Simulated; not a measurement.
# HoZn, PBE: a self-consistent calculation at fixed positions

Program: an electronic-structure code (development build), plane waves with its own PAW datasets. The cell is a known structure type with other elements put in, then strained and with its atoms displaced. It was generated, and needn't be a real material.

## Input

Lengths are in Å, energies in eV and positions fractional. Keys for the starting density, mixing and convergence are left out.

```yaml
crystal:
  lattice:
    - [-0.006151, 2.633933, 2.629561]
    - [2.635368, 0.003487, 2.619923]
    - [2.613667, 2.602594, 0.025189]
  atoms:
    - { symbol: Ho, position: [0.977806, 0.070276, 0.939842] }
    - { symbol: Zn, position: [0.537499, 0.526982, 0.468662] }
kpoints:
  mp_grid: { grid: [6, 6, 6], shift: [0.5, 0.0, 0.0] }
magnetization:
  spin_polarized: false
scf:
  occupations: { method: fermi_dirac }
  lower_state_search: "off"
hamiltonian:
  pseudopotentials: { kind: paw }
  xc: pbe
basis:
  ecutwfc: 420
```

## Result

- Free energy: -14634.4044 eV per cell, -7317.2022 eV per atom (its zero depends on the PAW datasets)
- Energy extrapolated to zero smearing: -14634.0910 eV per cell
- Valence electrons: 33
- k-points at the start of the run: 108
- Spin: not polarised

Electrons near each atom are the smooth valence density's integral over a sphere (radii in Å: Ho 1.40, Zn 1.40). The spheres may overlap, only waves up to 11 Å⁻¹ are summed, and the values aren't ionic charges.

| Atom | Electrons |
|---|---|
| Ho 1 | 19.35 |
| Zn 2 | 11.82 |

Long-wave Fourier components of the smooth valence density, as its integral over the cell times exp(-iG·r), in electrons:

| h k l | d, Å | Re | Im |
|---|---|---|---|
| 1 0 0 | 3.042 | 5.33 | 3.92 |
| 1 1 1 | 3.033 | 5.36 | 2.82 |
| 0 1 0 | 3.027 | 4.01 | -4.44 |
| 0 0 1 | 2.994 | 4.36 | 3.38 |
| 0 1 1 | 2.627 | 20.0 | -0.56 |
| 1 0 1 | 2.616 | 18.4 | 5.72 |
| 1 1 0 | 2.612 | 18.8 | -6.68 |
| 1 -1 0 | 1.864 | 13.1 | 4.35 |
| 2 1 1 | 1.861 | 13.7 | -0.69 |
| 1 2 1 | 1.858 | 13.5 | -5.25 |
| 1 0 -1 | 1.847 | 13.6 | -4.47 |
| 1 1 2 | 1.844 | 13.5 | 3.66 |
| 0 1 -1 | 1.836 | 11.2 | -8.27 |
| 0 2 1 | 1.588 | 0.84 | -2.54 |

This state isn't known to be the ground state.
